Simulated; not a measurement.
# Bi4F12, PBE: a self-consistent calculation at fixed positions

Program: an electronic-structure code (development build), plane waves with its own PAW datasets. The cell is disordered. It was generated, and needn't be a real material.

## Input

Lengths are in Å, energies in eV and positions fractional. Keys for the starting density, mixing and convergence are left out.

```yaml
crystal:
  lattice:
    - [6.158839, -1.297286, 0.630865]
    - [0.424382, 7.146873, -0.428139]
    - [1.191797, 0.485436, 5.21357]
  atoms:
    - { symbol: Bi, position: [0.214883, 0.858565, 0.975901] }
    - { symbol: Bi, position: [0.306337, 0.425369, 0.773687] }
    - { symbol: Bi, position: [0.502679, 0.088528, 0.40605] }
    - { symbol: Bi, position: [0.766016, 0.72767, 0.476776] }
    - { symbol: F, position: [0.1371, 0.455961, 0.36964] }
    - { symbol: F, position: [0.654093, 0.936403, 0.865785] }
    - { symbol: F, position: [0.888502, 0.336093, 0.083138] }
    - { symbol: F, position: [0.91588, 0.501072, 0.761277] }
    - { symbol: F, position: [0.923448, 0.078713, 0.179495] }
    - { symbol: F, position: [0.692507, 0.203508, 0.903967] }
    - { symbol: F, position: [0.623221, 0.434482, 0.054021] }
    - { symbol: F, position: [0.485662, 0.657651, 0.105666] }
    - { symbol: F, position: [0.064355, 0.189375, 0.559018] }
    - { symbol: F, position: [0.215862, 0.18849, 0.188185] }
    - { symbol: F, position: [0.810846, 0.706091, 0.962309] }
    - { symbol: F, position: [0.191499, 0.70887, 0.483243] }
kpoints:
  mp_grid: { grid: [3, 3, 4], shift: [0.5, 0.5, 0.5] }
magnetization:
  spin_polarized: false
scf:
  occupations: { method: fermi_dirac }
  lower_state_search: "off"
hamiltonian:
  pseudopotentials: { kind: paw }
  xc: pbe
basis:
  ecutwfc: 420
```

## Result

- Free energy: -59260.4678 eV per cell, -3703.7792 eV per atom (its zero depends on the PAW datasets)
- Energy extrapolated to zero smearing: -59260.2635 eV per cell
- Valence electrons: 144
- k-points at the start of the run: 18
- Spin: not polarised

Electrons near each atom are the smooth valence density's integral over a sphere (radii in Å: Bi 1.40, F 0.96). The spheres may overlap, only waves up to 11 Å⁻¹ are summed, and the values aren't ionic charges.

| Atom | Electrons |
|---|---|
| Bi 1 | 12.45 |
| Bi 2 | 12.39 |
| Bi 3 | 12.44 |
| Bi 4 | 12.42 |
| F 5 | 6.52 |
| F 6 | 6.57 |
| F 7 | 6.54 |
| F 8 | 6.56 |
| F 9 | 6.58 |
| F 10 | 6.50 |
| F 11 | 6.52 |
| F 12 | 6.58 |
| F 13 | 6.54 |
| F 14 | 6.59 |
| F 15 | 6.60 |
| F 16 | 6.58 |

Long-wave Fourier components of the smooth valence density, as its integral over the cell times exp(-iG·r), in electrons:

| h k l | d, Å | Re | Im |
|---|---|---|---|
| 0 1 0 | 7.056 | -5.19 | -1.07 |
| 1 0 0 | 5.953 | 3.46 | 1.14 |
| 0 0 1 | 5.109 | 13.6 | -2.77 |
| 1 -1 0 | 4.998 | -0.85 | 4.82 |
| 1 0 1 | 4.639 | -6.14 | 9.25 |
| 0 1 1 | 4.339 | -6.37 | -11.8 |
| 1 1 0 | 4.204 | -11.2 | -0.40 |
| 1 -1 1 | 3.966 | -2.32 | -8.20 |
| 0 1 -1 | 3.962 | 3.09 | 8.15 |
| 1 1 1 | 3.792 | 14.9 | -17.3 |
| 0 2 0 | 3.528 | -7.63 | -5.38 |
| 1 0 -1 | 3.398 | -2.15 | 10.9 |
| 1 -2 0 | 3.297 | -16.3 | -7.41 |
| 1 -1 -1 | 3.277 | -1.44 | -1.05 |

This state isn't known to be the ground state.
